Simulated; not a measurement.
# O3Sn2K2, PBE with spin-orbit coupling: a self-consistent calculation at fixed positions

Program: an electronic-structure code (development build), plane waves with its own PAW datasets. The cell matches entry 1527186 of the Crystallography Open Database, at 1.013 times its volume per atom.

## Input

Lengths are in Å, energies in eV and positions fractional. Keys for the starting density, mixing and convergence are left out.

```yaml
crystal:
  lattice:
    - [3.0137829, 1.74000889, 4.79681139]
    - [-3.0137829, 1.74000889, 4.79681139]
    - [0.0, -3.48001777, 4.79681139]
  atoms:
    - { symbol: O, position: [0.0, 0.0, 0.5] }
    - { symbol: O, position: [0.5, 0.0, 0.0] }
    - { symbol: O, position: [0.0, 0.5, 0.0] }
    - { symbol: Sn, position: [0.24013, 0.24013, 0.24013] }
    - { symbol: Sn, position: [0.75987, 0.75987, 0.75987] }
    - { symbol: K, position: [0.0, 0.0, 0.0] }
    - { symbol: K, position: [0.5, 0.5, 0.5] }
kpoints:
  mp_grid: { grid: [4, 4, 4], shift: [0.5, 0.5, 0.5] }
magnetization:
  noncollinear: true
  spin_orbit: true
scf:
  occupations: { method: gaussian, width: 0.261 }
hamiltonian:
  pseudopotentials: { kind: paw_fr }
  xc: pbe
total_charge: 2
basis:
  ecutwfc: 420
```

## Result

- Free energy: -16843.6993 eV per cell, -2406.2428 eV per atom (its zero depends on the PAW datasets)
- Energy extrapolated to zero smearing: -16843.6661 eV per cell
- Valence electrons: 62
- k-points at the start of the run: 10
- Spin: spinor wavefunctions, with every site's spin moment under 0.01 μB

Electrons near each atom are the smooth valence density's integral over a sphere (radii in Å: O 0.95, Sn 1.40, K 1.40). The spheres may overlap, only waves up to 11 Å⁻¹ are summed, and the values aren't ionic charges.

| Atom | Electrons |
|---|---|
| O 1 | 5.59 |
| O 2 | 5.59 |
| O 3 | 5.59 |
| Sn 4 | 12.26 |
| Sn 5 | 12.26 |
| K 6 | 7.80 |
| K 7 | 7.79 |

Long-wave Fourier components of the smooth valence density, as its integral over the cell times exp(-iG·r), in electrons:

| h k l | d, Å | Re | Im |
|---|---|---|---|
| 0 1 0 | 4.907 | 6.90 | 0.00 |
| 0 0 1 | 4.907 | 6.90 | 0.00 |
| 1 0 0 | 4.907 | 6.90 | 0.00 |
| 1 1 1 | 4.797 | -20.6 | 0.00 |
| 0 1 1 | 4.225 | -12.3 | 0.00 |
| 1 0 1 | 4.225 | -12.3 | 0.00 |
| 1 1 0 | 4.225 | -12.3 | 0.00 |
| 1 -1 0 | 3.014 | 21.8 | 0.00 |
| 0 1 -1 | 3.014 | 21.8 | 0.00 |
| 1 0 -1 | 3.014 | 21.8 | 0.00 |
| 1 2 1 | 2.962 | 21.0 | 0.00 |
| 2 1 1 | 2.962 | 21.0 | 0.00 |
| 1 1 2 | 2.962 | 21.0 | 0.00 |
| 1 1 -1 | 2.568 | -11.1 | 0.00 |

This state isn't known to be the ground state.
